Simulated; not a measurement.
# ScPt3, r2SCAN +U with spin-orbit coupling: a self-consistent calculation at fixed positions

Program: an electronic-structure code (development build), plane waves with its own PAW datasets. The cell is a known structure type with other elements put in, then strained and with its atoms displaced. It was generated, and needn't be a real material.

## Input

Lengths are in Å, energies in eV and positions fractional. Keys for the starting density, mixing and convergence are left out.

```yaml
crystal:
  lattice:
    - [4.098846, 0.006705, -0.065177]
    - [0.006705, 4.019189, 0.033531]
    - [-0.065177, 0.033531, 4.017245]
  atoms:
    - { symbol: Sc, position: [0.009334, 0.006463, 0.98078] }
    - { symbol: Pt, position: [0.002551, 0.518331, 0.500802] }
    - { symbol: Pt, position: [0.503249, 0.993361, 0.501818] }
    - { symbol: Pt, position: [0.474388, 0.512606, 0.981857] }
kpoints:
  mp_grid: { grid: [5, 5, 5], shift: [0.5, 0.5, 0.5] }
magnetization:
  noncollinear: true
  spin_orbit: true
scf:
  occupations: { method: methfessel_paxton, width: 0.1436 }
hamiltonian:
  pseudopotentials: { kind: paw_fr }
  xc: r2scan
  hubbard:
    projectors: all-electron-ortho-atomic
    sites: [{ species: Pt, l: d, u: 4.42, j: 0.55 }]
basis:
  ecutwfc: 500
```

## Result

- Free energy: -39674.9211 eV per cell, -9918.7303 eV per atom (its zero depends on the PAW datasets)
- Energy extrapolated to zero smearing: -39674.9195 eV per cell
- Valence electrons: 65
- k-points at the start of the run: 63
- Spin: spinor wavefunctions, with every site's spin moment under 0.01 μB

Electrons near each atom are the smooth valence density's integral over a sphere (radii in Å: Sc 1.40, Pt 1.40). The spheres may overlap, only waves up to 11 Å⁻¹ are summed, and the values aren't ionic charges.

| Atom | Electrons |
|---|---|
| Sc 1 | 9.57 |
| Pt 2 | 17.13 |
| Pt 3 | 17.11 |
| Pt 4 | 17.12 |

Eigenvalues of the Hubbard occupation matrices (spin and orbital together):

- Pt 2 5d: 0.88 0.88 0.90 0.90 0.92 0.92 0.95 0.95 0.96 0.96
- Pt 3 5d: 0.87 0.87 0.90 0.90 0.92 0.92 0.95 0.95 0.96 0.96
- Pt 4 5d: 0.87 0.87 0.89 0.89 0.92 0.92 0.95 0.95 0.96 0.96

Long-wave Fourier components of the smooth valence density, as its integral over the cell times exp(-iG·r), in electrons:

| h k l | d, Å | Re | Im |
|---|---|---|---|
| 1 0 0 | 4.097 | -5.70 | -2.60 |
| 0 1 0 | 4.019 | -5.71 | 2.88 |
| 0 0 1 | 4.015 | -5.96 | 2.70 |
| 1 0 -1 | 2.915 | -4.65 | -1.61 |
| 1 1 0 | 2.874 | -4.47 | 1.42 |
| 0 1 1 | 2.865 | -4.56 | -1.43 |
| 1 -1 0 | 2.864 | -4.71 | 1.98 |
| 1 0 1 | 2.823 | -4.04 | -2.55 |
| 0 1 -1 | 2.817 | -4.33 | -0.65 |
| 1 -1 -1 | 2.370 | 29.8 | 0.81 |
| 1 1 -1 | 2.349 | 29.4 | -2.10 |
| 1 1 1 | 2.326 | 28.9 | 0.66 |
| 1 -1 1 | 2.295 | 28.1 | 3.41 |
| 2 0 0 | 2.049 | 23.8 | 1.14 |

A later search on this cell and these settings reached a lower state, so the state above isn't the ground state.
